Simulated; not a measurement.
# Si2OK2Rb2, PBEsol: a self-consistent calculation at fixed positions

Program: an electronic-structure code (development build), plane waves with its own PAW datasets. The cell is a known structure type with other elements put in, at an estimated volume. It was generated, and needn't be a real material.

## Input

Lengths are in Å, energies in eV and positions fractional. Keys for the starting density, mixing and convergence are left out.

```yaml
crystal:
  lattice:
    - [2.988043, 5.175439, 0.0]
    - [-2.988043, 5.175439, 0.0]
    - [0.0, 0.0, 8.056571]
  atoms:
    - { symbol: Si, position: [0.0, 0.0, 0.28] }
    - { symbol: Si, position: [0.0, 0.0, 0.72] }
    - { symbol: O, position: [0.0, 0.0, 0.5] }
    - { symbol: K, position: [0.3333, 0.3334, 0.5] }
    - { symbol: K, position: [0.6667, 0.6666, 0.5] }
    - { symbol: Rb, position: [0.3333, 0.3334, 0.0] }
    - { symbol: Rb, position: [0.6667, 0.6666, 0.0] }
kpoints:
  mp_grid: { grid: [4, 4, 3], shift: [0.0, 0.0, 0.0] }
magnetization:
  spin_polarized: false
scf:
  occupations: { method: fermi_dirac }
  lower_state_search: "off"
hamiltonian:
  pseudopotentials: { kind: paw }
  xc: pbesol
basis:
  ecutwfc: 420
```

## Result

- Free energy: -11268.4347 eV per cell, -1609.7764 eV per atom (its zero depends on the PAW datasets)
- Energy extrapolated to zero smearing: -11268.3689 eV per cell
- Valence electrons: 50
- k-points at the start of the run: 14
- Spin: not polarised

Electrons near each atom are the smooth valence density's integral over a sphere (radii in Å: Si 1.40, O 0.95, K 1.40, Rb 1.40). The spheres may overlap, only waves up to 11 Å⁻¹ are summed, and the values aren't ionic charges.

| Atom | Electrons |
|---|---|
| Si 1 | 3.37 |
| Si 2 | 3.37 |
| O 3 | 5.71 |
| K 4 | 7.82 |
| K 5 | 7.82 |
| Rb 6 | 7.45 |
| Rb 7 | 7.45 |

Long-wave Fourier components of the smooth valence density, as its integral over the cell times exp(-iG·r), in electrons:

| h k l | d, Å | Re | Im |
|---|---|---|---|
| 0 0 1 | 8.057 | -7.47 | 0.00 |
| 0 1 0 | 5.175 | -2.85 | 0.00 |
| 1 1 0 | 5.175 | -2.83 | 0.00 |
| 1 0 0 | 5.175 | -2.83 | 0.00 |
| 0 1 1 | 4.354 | -5.41 | 0.00 |
| 0 1 -1 | 4.354 | -5.41 | 0.00 |
| 1 1 1 | 4.354 | -5.42 | 0.00 |
| 1 1 -1 | 4.354 | -5.42 | 0.00 |
| 1 0 1 | 4.354 | -5.42 | 0.00 |
| 1 0 -1 | 4.354 | -5.42 | 0.00 |
| 0 0 2 | 4.028 | 24.3 | 0.00 |
| 0 1 2 | 3.179 | -7.41 | 0.00 |
| 0 1 -2 | 3.179 | -7.41 | 0.00 |
| 1 1 2 | 3.179 | -7.40 | 0.00 |

This state isn't known to be the ground state.
